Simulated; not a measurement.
# Li2GdBi2, PBE: a self-consistent calculation at fixed positions

Program: an electronic-structure code (development build), plane waves with its own PAW datasets. The cell is a crystal's, with a point defect. It was generated, and needn't be a real material.

## Input

Lengths are in Å, energies in eV and positions fractional. Keys for the starting density, mixing and convergence are left out.

```yaml
crystal:
  lattice:
    - [4.614288, 0.156404, -0.03569]
    - [-2.171694, 3.87211, -0.096803]
    - [-0.056625, -0.210036, 7.424751]
  atoms:
    - { symbol: Li, position: [0.34116, 0.681078, 0.636407] }
    - { symbol: Li, position: [0.00692, 0.992455, 0.491477] }
    - { symbol: Gd, position: [0.982251, 0.985072, 0.005442] }
    - { symbol: Bi, position: [0.331196, 0.670765, 0.241551] }
    - { symbol: Bi, position: [0.67724, 0.330439, 0.747937] }
kpoints:
  mp_grid: { grid: [5, 5, 3], shift: [0.0, 0.5, 0.0] }
magnetization:
  spin_polarized: false
scf:
  occupations: { method: fermi_dirac }
  lower_state_search: "off"
hamiltonian:
  pseudopotentials: { kind: paw }
  xc: pbe
basis:
  ecutwfc: 420
```

## Result

- Free energy: -34530.3066 eV per cell, -6906.0613 eV per atom (its zero depends on the PAW datasets)
- Energy extrapolated to zero smearing: -34529.8778 eV per cell
- Valence electrons: 54
- k-points at the start of the run: 38
- Spin: not polarised

Electrons near each atom are the smooth valence density's integral over a sphere (radii in Å: Li 1.40, Gd 1.40, Bi 1.40). The spheres may overlap, only waves up to 11 Å⁻¹ are summed, and the values aren't ionic charges.

| Atom | Electrons |
|---|---|
| Li 1 | 2.78 |
| Li 2 | 2.47 |
| Gd 3 | 15.82 |
| Bi 4 | 12.92 |
| Bi 5 | 12.99 |

Long-wave Fourier components of the smooth valence density, as its integral over the cell times exp(-iG·r), in electrons:

| h k l | d, Å | Re | Im |
|---|---|---|---|
| 0 0 1 | 7.415 | 12.2 | 1.33 |
| 1 0 0 | 4.098 | 4.18 | -0.15 |
| 0 1 0 | 3.939 | 4.09 | 3.24 |
| 1 -1 0 | 3.864 | 2.44 | 2.03 |
| 0 0 2 | 3.708 | -5.36 | -3.93 |
| 1 0 -1 | 3.650 | 26.1 | 2.94 |
| 0 1 -1 | 3.563 | -4.75 | 1.60 |
| 1 0 1 | 3.527 | -4.71 | 1.06 |
| 1 -1 1 | 3.451 | 24.1 | -1.85 |
| 1 -1 -1 | 3.403 | -3.50 | 1.45 |
| 0 1 1 | 3.400 | 24.3 | -0.81 |
| 1 0 -2 | 2.807 | 20.4 | 0.06 |
| 0 1 -2 | 2.779 | 16.3 | 0.12 |
| 1 -1 2 | 2.699 | 21.0 | 0.60 |

This state isn't known to be the ground state.
